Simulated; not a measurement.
# Pb4Br4F4, r2SCAN: a self-consistent calculation at fixed positions

Program: an electronic-structure code (development build), plane waves with its own PAW datasets. The cell is a slab in vacuum. It was generated, and needn't be a real material.

## Input

Lengths are in Å, energies in eV and positions fractional. Keys for the starting density, mixing and convergence are left out.

```yaml
crystal:
  lattice:
    - [7.611979, 0.0, 0.0]
    - [-0.0759, -4.117504, 0.0]
    - [0.0, 0.0, 23.1844084]
  atoms:
    - { symbol: Pb, position: [0.195905, 0.002509, 0.36817266] }
    - { symbol: Pb, position: [0.201058, 0.956949, 0.54481869] }
    - { symbol: Pb, position: [0.80852, 0.47427, 0.45380049] }
    - { symbol: Pb, position: [0.823458, 0.446448, 0.6333743] }
    - { symbol: Br, position: [0.645486, 0.984656, 0.36872795] }
    - { symbol: Br, position: [0.656694, 0.943065, 0.54642841] }
    - { symbol: Br, position: [0.349396, 0.483316, 0.46045501] }
    - { symbol: Br, position: [0.358898, 0.446721, 0.63097374] }
    - { symbol: F, position: [0.005893, 0.511868, 0.3666257] }
    - { symbol: F, position: [0.003641, 0.475761, 0.545117] }
    - { symbol: F, position: [0.00422, 0.991428, 0.45598101] }
    - { symbol: F, position: [0.008932, 0.926508, 0.63312176] }
kpoints:
  mp_grid: { grid: [3, 5, 1], shift: [0.5, 0.0, 0.0] }
magnetization:
  spin_polarized: false
scf:
  occupations: { method: fermi_dirac, width: 0.0126 }
  lower_state_search: "off"
hamiltonian:
  pseudopotentials: { kind: paw }
  xc: r2scan
efield:
  axis: 3
  dipole_correction: true
basis:
  ecutwfc: 500
```

## Result

- Free energy: -62102.5556 eV per cell, -5175.2130 eV per atom (its zero depends on the PAW datasets)
- Energy extrapolated to zero smearing: -62102.5556 eV per cell
- Valence electrons: 112
- k-points at the start of the run: 8
- Spin: not polarised

Electrons near each atom are the smooth valence density's integral over a sphere (radii in Å: Pb 1.40, Br 1.40, F 0.96). The spheres may overlap, only waves up to 11 Å⁻¹ are summed, and the values aren't ionic charges.

| Atom | Electrons |
|---|---|
| Pb 1 | 11.68 |
| Pb 2 | 11.77 |
| Pb 3 | 11.74 |
| Pb 4 | 11.69 |
| Br 5 | 6.07 |
| Br 6 | 6.10 |
| Br 7 | 6.11 |
| Br 8 | 6.07 |
| F 9 | 6.68 |
| F 10 | 6.71 |
| F 11 | 6.71 |
| F 12 | 6.69 |

Long-wave Fourier components of the smooth valence density, as the integral over the cell of the density times exp(-iG·r), in electrons:

| h k l | d, Å | Re | Im |
|---|---|---|---|
| 0 0 1 | 23.184 | -90.5 | 0.31 |
| 0 0 2 | 11.592 | 40.4 | -0.39 |
| 0 0 3 | 7.728 | 6.82 | 0.23 |
| 1 0 0 | 7.611 | 30.0 | -1.56 |
| 1 0 1 | 7.231 | -29.4 | 1.97 |
| 1 0 -1 | 7.231 | -19.1 | 0.71 |
| 1 0 2 | 6.362 | 15.3 | -1.46 |
| 1 0 -2 | 6.362 | 5.74 | -0.14 |
| 0 0 4 | 5.796 | -26.0 | -0.04 |
| 1 0 3 | 5.423 | 5.22 | 0.24 |
| 1 0 -3 | 5.423 | 0.40 | 0.27 |
| 0 0 5 | 4.637 | 15.4 | 0.00 |
| 1 0 4 | 4.611 | -21.0 | 0.87 |
| 1 0 -4 | 4.611 | 4.15 | -0.94 |

This state isn't known to be the ground state.
